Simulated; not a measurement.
# Mg2B2K, a composed functional: a self-consistent calculation at fixed positions

Program: an electronic-structure code (development build), plane waves with its own PAW datasets. The cell is a known structure type with other elements put in, at an estimated volume. It was generated, and needn't be a real material.

## Input

Lengths are in Å, energies in eV and positions fractional. Keys for the starting density, mixing and convergence are left out.

```yaml
crystal:
  lattice:
    - [4.050545, 0.0, 0.0]
    - [0.0, 4.050545, 0.0]
    - [0.0, 0.0, 5.494445]
  atoms:
    - { symbol: Mg, position: [0.0, 0.5, 0.5] }
    - { symbol: Mg, position: [0.5, 0.0, 0.5] }
    - { symbol: B, position: [0.5, 0.5, 0.24] }
    - { symbol: B, position: [0.5, 0.5, 0.76] }
    - { symbol: K, position: [0.0, 0.0, 0.0] }
kpoints:
  mp_grid: { grid: [3, 3, 2], shift: [0, 0, 0] }
magnetization:
  spin_polarized: false
scf:
  occupations: { method: fermi_dirac, width: 0.1308 }
hamiltonian:
  pseudopotentials: { kind: paw }
  xc:
    exchange: pbe
    correlation: pbe
    exx: { coeff: 0.126, omega: 0.24 }
basis:
  ecutwfc: 420
```

## Result

The hybrid ran on the mesh above. Its free energy and density were then corrected to a 5×5×4 mesh, by adding the change that a PBE run showed between the two meshes.

- Free energy: -5692.8506 eV per cell, -1138.5701 eV per atom (its zero depends on the PAW datasets)
- Valence electrons: 35
- k-points at the start of the run: 6
- Spin: not polarised

Electrons near each atom are the smooth valence density's integral over a sphere (radii in Å: Mg 1.40, B 1.15, K 1.40). The spheres may overlap, only waves up to 11 Å⁻¹ are summed, and the values aren't ionic charges.

| Atom | Electrons |
|---|---|
| Mg 1 | 9.13 |
| Mg 2 | 9.13 |
| B 3 | 2.31 |
| B 4 | 2.31 |
| K 5 | 7.92 |

Long-wave Fourier components of the smooth valence density, as its integral over the cell times exp(-iG·r), in electrons:

| h k l | d, Å | Re | Im |
|---|---|---|---|
| 0 0 1 | 5.494 | -9.84 | 0.00 |
| 0 1 0 | 4.051 | 2.33 | 0.00 |
| 1 0 0 | 4.051 | 2.33 | 0.00 |
| 0 1 1 | 3.260 | 5.37 | 0.00 |
| 0 1 -1 | 3.260 | 5.37 | 0.00 |
| 1 0 1 | 3.260 | 5.37 | 0.00 |
| 1 0 -1 | 3.260 | 5.37 | 0.00 |
| 1 1 0 | 2.864 | -6.78 | 0.00 |
| 1 -1 0 | 2.864 | -6.78 | 0.00 |
| 0 0 2 | 2.747 | 15.9 | 0.00 |
| 1 1 1 | 2.540 | 17.4 | 0.00 |
| 1 1 -1 | 2.540 | 17.4 | 0.00 |
| 1 -1 1 | 2.540 | 17.4 | 0.00 |
| 1 -1 -1 | 2.540 | 17.4 | 0.00 |

This state isn't known to be the ground state.
